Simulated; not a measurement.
# S8Sc4Mn, a composed functional: a self-consistent calculation at fixed positions

Program: an electronic-structure code (development build), plane waves with its own PAW datasets. The cell is a crystal's, with a point defect. It was generated, and needn't be a real material.

## Input

Lengths are in Å, energies in eV and positions fractional. Keys for the starting density, mixing and convergence are left out.

```yaml
crystal:
  lattice:
    - [0.041595, 5.157307, 5.260707]
    - [5.31069, -0.020126, 5.322429]
    - [5.312557, 5.220895, -0.021993]
  atoms:
    - { symbol: S, position: [0.246952, 0.262116, 0.255746] }
    - { symbol: S, position: [0.25683, 0.759756, 0.75273] }
    - { symbol: S, position: [0.250708, 0.247918, 0.736529] }
    - { symbol: S, position: [0.747112, 0.269946, 0.741861] }
    - { symbol: S, position: [0.726621, 0.26576, 0.25766] }
    - { symbol: S, position: [0.743814, 0.750106, 0.739285] }
    - { symbol: S, position: [0.271041, 0.724453, 0.241626] }
    - { symbol: S, position: [0.733425, 0.754136, 0.272639] }
    - { symbol: Sc, position: [0.495628, 0.515029, 0.505487] }
    - { symbol: Sc, position: [0.010673, 0.491302, 0.50296] }
    - { symbol: Sc, position: [0.509172, 0.492685, 0.003885] }
    - { symbol: Sc, position: [0.502175, 0.996425, 0.492018] }
    - { symbol: Mn, position: [0.884328, 0.862446, 0.866431] }
kpoints:
  mp_grid: { grid: [3, 3, 3], shift: [0.5, 0.0, 0.0] }
magnetization:
  spin_polarized: false
scf:
  occupations: { method: fermi_dirac }
  lower_state_search: "off"
hamiltonian:
  pseudopotentials: { kind: paw }
  xc: { exchange: r2scan, correlation: pbe }
basis:
  ecutwfc: 500
```

## Result

- Free energy: -19732.0893 eV per cell, -1517.8530 eV per atom (its zero depends on the PAW datasets)
- Energy extrapolated to zero smearing: -19731.9724 eV per cell
- Valence electrons: 107
- k-points at the start of the run: 14
- Spin: not polarised

Electrons near each atom are the smooth valence density's integral over a sphere (radii in Å: S 1.32, Sc 1.40, Mn 1.40). The spheres may overlap, only waves up to 11 Å⁻¹ are summed, and the values aren't ionic charges.

| Atom | Electrons |
|---|---|
| S 1 | 5.34 |
| S 2 | 5.49 |
| S 3 | 5.32 |
| S 4 | 5.44 |
| S 5 | 5.33 |
| S 6 | 5.47 |
| S 7 | 5.35 |
| S 8 | 5.46 |
| Sc 9 | 9.50 |
| Sc 10 | 9.56 |
| Sc 11 | 9.59 |
| Sc 12 | 9.58 |
| Mn 13 | 14.17 |

Long-wave Fourier components of the smooth valence density, as its integral over the cell times exp(-iG·r), in electrons:

| h k l | d, Å | Re | Im |
|---|---|---|---|
| 0 0 1 | 6.112 | -11.2 | 9.50 |
| 0 1 0 | 6.108 | -11.4 | 10.0 |
| 1 1 1 | 6.077 | 11.3 | 9.30 |
| 1 0 0 | 6.013 | -10.6 | 8.34 |
| 1 1 0 | 5.302 | -0.35 | 11.3 |
| 0 1 1 | 5.291 | -1.82 | 12.8 |
| 1 0 1 | 5.199 | 0.07 | 14.6 |
| 1 2 1 | 3.759 | -11.6 | -1.92 |
| 0 1 -1 | 3.742 | 11.5 | -0.58 |
| 1 0 -1 | 3.731 | 11.5 | -2.61 |
| 1 1 2 | 3.724 | -11.5 | -3.12 |
| 1 -1 0 | 3.693 | 11.5 | 0.17 |
| 2 1 1 | 3.683 | -11.5 | -1.04 |
| 1 2 0 | 3.209 | -21.7 | 7.60 |

This state isn't known to be the ground state.
